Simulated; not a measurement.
# BaTiCl3, a composed functional: a self-consistent calculation at fixed positions

Program: an electronic-structure code (development build), plane waves with its own PAW datasets. The cell is a known structure type with other elements put in, at an estimated volume. It was generated, and needn't be a real material.

## Input

Lengths are in Å, energies in eV and positions fractional. Keys for the starting density, mixing and convergence are left out.

```yaml
crystal:
  lattice:
    - [-4.870982, 0.0, 0.0]
    - [0.0, -3.466332, 3.475494]
    - [0.0, 3.466332, 3.475494]
  atoms:
    - { symbol: Ba, position: [0.0, 0.0, 0.0], spin: 0.0 }
    - { symbol: Ti, position: [0.5, 0.5169, 0.5169], spin: 1.0 }
    - { symbol: Cl, position: [0.0, 0.401, 0.401], spin: 0.0 }
    - { symbol: Cl, position: [0.5, 0.9926, 0.5046], spin: 0.0 }
    - { symbol: Cl, position: [0.5, 0.5046, 0.9926], spin: 0.0 }
kpoints:
  mp_grid: { grid: [4, 4, 4], shift: [0, 0, 0] }
magnetization:
  spin_polarized: true
scf:
  occupations: { method: fermi_dirac }
hamiltonian:
  pseudopotentials: { kind: paw }
  xc:
    exchange: pbe
    correlation: pbe
    exx: { coeff: 0.319, omega: 0.102 }
basis:
  ecutwfc: 420
```

## Result

- Free energy: -11704.2276 eV per cell, -2340.8455 eV per atom (its zero depends on the PAW datasets)
- Energy extrapolated to zero smearing: -11704.2241 eV per cell
- Valence electrons: 43
- k-points at the start of the run: 21
- Spin: collinear
- Total spin moment of the cell: about 3.0 μB

Electrons near each atom are the smooth valence density's integral over a sphere (radii in Å: Ba 1.40, Ti 1.40, Cl 1.28). The spheres may overlap, only waves up to 11 Å⁻¹ are summed, and the values aren't ionic charges. The spin moments are the program's own, from other spheres that don't overlap.

| Atom | Electrons | Spin moment, μB |
|---|---|---|
| Ba 1 | 7.31 | 0.03 |
| Ti 2 | 11.18 | 1.77 |
| Cl 3 | 6.36 | 0.03 |
| Cl 4 | 6.37 | 0.04 |
| Cl 5 | 6.37 | 0.04 |

Long-wave Fourier components of the smooth valence density, as its integral over the cell times exp(-iG·r), in electrons:

| h k l | d, Å | Re | Im |
|---|---|---|---|
| 0 0 1 | 4.909 | -7.98 | -1.75 |
| 0 1 0 | 4.909 | -7.98 | -1.75 |
| 1 0 0 | 4.871 | -9.06 | 0.00 |
| 0 1 1 | 3.475 | 5.18 | 2.10 |
| 0 1 -1 | 3.466 | 8.33 | 0.00 |
| 1 0 1 | 3.458 | 9.04 | -3.71 |
| 1 0 -1 | 3.458 | 9.04 | 3.71 |
| 1 1 0 | 3.458 | 9.04 | -3.71 |
| 1 -1 0 | 3.458 | 9.04 | 3.71 |
| 1 1 1 | 2.829 | 3.57 | 4.76 |
| 1 -1 -1 | 2.829 | 3.57 | -4.76 |
| 1 1 -1 | 2.824 | 5.63 | 0.00 |
| 1 -1 1 | 2.824 | 5.63 | 0.00 |
| 0 0 2 | 2.454 | 13.9 | 1.09 |

This state isn't known to be the ground state.
